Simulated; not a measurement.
# Si8Li4Ca4, r2SCAN: a self-consistent calculation at fixed positions

Program: an electronic-structure code (development build), plane waves with its own PAW datasets. The cell is disordered. It was generated, and needn't be a real material.

## Input

Lengths are in Å, energies in eV and positions fractional. Keys for the starting density, mixing and convergence are left out.

```yaml
crystal:
  lattice:
    - [6.764349, -0.921813, 0.53527]
    - [0.746143, 7.156835, -1.122113]
    - [0.108084, 0.476662, 6.637008]
  atoms:
    - { symbol: Si, position: [0.676398, 0.196866, 0.702111] }
    - { symbol: Si, position: [0.174814, 0.986524, 0.678423] }
    - { symbol: Si, position: [0.11028, 0.688848, 0.829669] }
    - { symbol: Si, position: [0.623812, 0.515904, 0.827272] }
    - { symbol: Li, position: [0.877004, 0.035319, 0.931712] }
    - { symbol: Li, position: [0.517753, 0.657468, 0.517256] }
    - { symbol: Li, position: [0.827144, 0.890896, 0.562962] }
    - { symbol: Li, position: [0.381345, 0.240585, 0.956713] }
    - { symbol: Si, position: [0.053275, 0.387411, 0.075267] }
    - { symbol: Si, position: [0.381911, 0.723587, 0.182361] }
    - { symbol: Si, position: [0.489257, 0.9176, 0.803493] }
    - { symbol: Si, position: [0.33024, 0.407815, 0.309909] }
    - { symbol: Ca, position: [0.603901, 0.115554, 0.290635] }
    - { symbol: Ca, position: [0.806901, 0.699119, 0.158386] }
    - { symbol: Ca, position: [0.132863, 0.03652, 0.263517] }
    - { symbol: Ca, position: [0.946265, 0.452785, 0.511617] }
kpoints:
  mp_grid: { grid: [3, 3, 3], shift: [0.0, 0.0, 0.5] }
magnetization:
  spin_polarized: false
scf:
  occupations: { method: cold, width: 0.0537 }
  lower_state_search: "off"
hamiltonian:
  pseudopotentials: { kind: paw }
  xc: r2scan
basis:
  ecutwfc: 500
```

## Result

- Free energy: -13215.9770 eV per cell, -825.9986 eV per atom (its zero depends on the PAW datasets)
- Energy extrapolated to zero smearing: -13215.9759 eV per cell
- Valence electrons: 84
- k-points at the start of the run: 14
- Spin: not polarised

Electrons near each atom are the smooth valence density's integral over a sphere (radii in Å: Si 1.40, Li 1.40, Ca 1.40). The spheres may overlap, only waves up to 11 Å⁻¹ are summed, and the values aren't ionic charges.

| Atom | Electrons |
|---|---|
| Si 1 | 3.36 |
| Si 2 | 3.16 |
| Si 3 | 3.05 |
| Si 4 | 3.07 |
| Li 5 | 2.84 |
| Li 6 | 2.88 |
| Li 7 | 2.85 |
| Li 8 | 2.97 |
| Si 9 | 3.11 |
| Si 10 | 3.08 |
| Si 11 | 3.20 |
| Si 12 | 3.30 |
| Ca 13 | 8.49 |
| Ca 14 | 8.59 |
| Ca 15 | 8.55 |
| Ca 16 | 8.54 |

Long-wave Fourier components of the smooth valence density, as the integral over the cell of the density times exp(-iG·r), in electrons:

| h k l | d, Å | Re | Im |
|---|---|---|---|
| 0 1 0 | 7.253 | 4.19 | -0.01 |
| 1 0 0 | 6.819 | 4.83 | 6.47 |
| 0 0 1 | 6.611 | -2.27 | -13.2 |
| 0 1 -1 | 5.088 | 3.82 | 8.53 |
| 1 -1 0 | 5.061 | -1.06 | -5.99 |
| 1 0 1 | 4.952 | -3.12 | -2.98 |
| 1 1 0 | 4.880 | -7.82 | -1.48 |
| 0 1 1 | 4.706 | 1.02 | -0.98 |
| 1 0 -1 | 4.565 | -1.87 | -0.69 |
| 1 -1 1 | 4.262 | 5.67 | -7.99 |
| 1 1 1 | 3.936 | 0.63 | 8.96 |
| 1 1 -1 | 3.916 | -0.97 | -1.85 |
| 1 -1 -1 | 3.813 | 10.4 | 2.90 |
| 0 2 0 | 3.627 | 6.99 | -8.50 |

This state isn't known to be the ground state.
